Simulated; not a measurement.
# Na2BeAs2, revPBE: a self-consistent calculation at fixed positions

Program: an electronic-structure code (development build), plane waves with its own PAW datasets. The cell is a crystal's, with a point defect. It was generated, and needn't be a real material.

## Input

Lengths are in Å, energies in eV and positions fractional. Keys for the starting density, mixing and convergence are left out.

```yaml
crystal:
  lattice:
    - [3.907331, 0.10654, -0.046575]
    - [-1.861399, 3.22588, 0.06755]
    - [-0.109097, 0.119722, 8.977607]
  atoms:
    - { symbol: Na, position: [0.993193, 0.001919, 0.006555] }
    - { symbol: Na, position: [0.000511, 0.988991, 0.499726] }
    - { symbol: Be, position: [0.342188, 0.672518, 0.753705] }
    - { symbol: As, position: [0.329635, 0.668266, 0.250904] }
    - { symbol: As, position: [0.663829, 0.327956, 0.75175] }
kpoints:
  mp_grid: { grid: [5, 6, 2], shift: [0.0, 0.5, 0.5] }
magnetization:
  spin_polarized: false
scf:
  occupations: { method: fermi_dirac }
  lower_state_search: "off"
hamiltonian:
  pseudopotentials: { kind: paw }
  xc: revpbe
basis:
  ecutwfc: 420
```

## Result

- Free energy: -12791.6559 eV per cell, -2558.3312 eV per atom (its zero depends on the PAW datasets)
- Energy extrapolated to zero smearing: -12791.6177 eV per cell
- Valence electrons: 50
- k-points at the start of the run: 30
- Spin: not polarised

Electrons near each atom are the smooth valence density's integral over a sphere (radii in Å: Na 1.40, Be 1.31, As 1.40). The spheres may overlap, only waves up to 11 Å⁻¹ are summed, and the values aren't ionic charges.

| Atom | Electrons |
|---|---|
| Na 1 | 8.26 |
| Na 2 | 8.25 |
| Be 3 | 2.02 |
| As 4 | 13.64 |
| As 5 | 14.27 |

Long-wave Fourier components of the smooth valence density, as its integral over the cell times exp(-iG·r), in electrons:

| h k l | d, Å | Re | Im |
|---|---|---|---|
| 0 0 1 | 8.973 | 0.11 | 1.39 |
| 0 0 2 | 4.487 | -10.7 | -0.13 |
| 1 0 0 | 3.438 | 2.63 | -0.48 |
| 0 1 0 | 3.275 | 3.20 | 0.78 |
| 1 -1 0 | 3.273 | 2.30 | 0.28 |
| 1 0 -1 | 3.218 | 17.7 | 1.55 |
| 1 0 1 | 3.202 | -17.7 | -0.63 |
| 1 -1 -1 | 3.110 | -17.1 | 1.18 |
| 0 1 1 | 3.104 | 17.5 | -1.06 |
| 0 1 -1 | 3.049 | -17.3 | -0.32 |
| 1 -1 1 | 3.040 | 16.8 | 0.27 |
| 0 0 3 | 2.991 | -0.25 | -1.70 |
| 1 0 -2 | 2.739 | 22.4 | 1.35 |
| 1 0 2 | 2.719 | 22.2 | 0.00 |

This state isn't known to be the ground state.
